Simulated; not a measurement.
# Nb2C, HSE06: a self-consistent calculation at fixed positions

Program: an electronic-structure code (development build), plane waves with its own PAW datasets. The cell is a known structure type with other elements put in, at an estimated volume. It was generated, and needn't be a real material.

## Input

Lengths are in Å, energies in eV and positions fractional. Keys for the starting density, mixing and convergence are left out.

```yaml
crystal:
  lattice:
    - [0.0, 2.60023534, 2.60023534]
    - [2.60023534, 0.0, 2.60023534]
    - [2.60023534, 2.60023534, 0.0]
  atoms:
    - { symbol: Nb, position: [0.25, 0.25, 0.25], spin: 1.0 }
    - { symbol: Nb, position: [0.75, 0.75, 0.75], spin: 1.0 }
    - { symbol: C, position: [0.0, 0.0, 0.0], spin: 0.0 }
kpoints:
  mp_grid: { grid: [4, 4, 4], shift: [0, 0, 0] }
magnetization:
  spin_polarized: true
scf:
  occupations: { method: fermi_dirac }
hamiltonian:
  pseudopotentials: { kind: paw }
  xc: hse06
basis:
  ecutwfc: 420
```

## Result

The hybrid ran on the mesh above. Its free energy and density were then corrected to a 6×6×6 mesh, by adding the change that a PBE run showed between the two meshes.

- Free energy: -9358.2679 eV per cell, -3119.4226 eV per atom (its zero depends on the PAW datasets)
- Valence electrons: 30
- k-points at the start of the run: 8
- Spin: collinear
- Total spin moment of the cell: about 0.2 μB

Electrons near each atom are the smooth valence density's integral over a sphere (radii in Å: Nb 1.40, C 1.06). The spheres may overlap, only waves up to 11 Å⁻¹ are summed, and the values aren't ionic charges. The spin moments are the program's own, from other spheres that don't overlap.

| Atom | Electrons | Spin moment, μB |
|---|---|---|
| Nb 1 | 12.22 | 0.06 |
| Nb 2 | 12.22 | 0.06 |
| C 3 | 4.15 | -0.01 |

Long-wave Fourier components of the smooth valence density, as its integral over the cell times exp(-iG·r), in electrons:

| h k l | d, Å | Re | Im |
|---|---|---|---|
| 0 0 1 | 3.002 | 2.43 | 0.00 |
| 0 1 0 | 3.002 | 2.43 | 0.00 |
| 1 0 0 | 3.002 | 2.43 | 0.00 |
| 1 1 1 | 3.002 | 2.43 | 0.00 |
| 0 1 1 | 2.600 | -9.50 | 0.00 |
| 1 0 1 | 2.600 | -9.50 | 0.00 |
| 1 1 0 | 2.600 | -9.50 | 0.00 |
| 0 1 -1 | 1.839 | 7.13 | 0.00 |
| 1 0 -1 | 1.839 | 7.13 | 0.00 |
| 1 1 2 | 1.839 | 7.13 | 0.00 |
| 1 -1 0 | 1.839 | 7.13 | 0.00 |
| 1 2 1 | 1.839 | 7.13 | 0.00 |
| 2 1 1 | 1.839 | 7.13 | 0.00 |
| 0 1 2 | 1.568 | 0.46 | 0.00 |

This state isn't known to be the ground state.
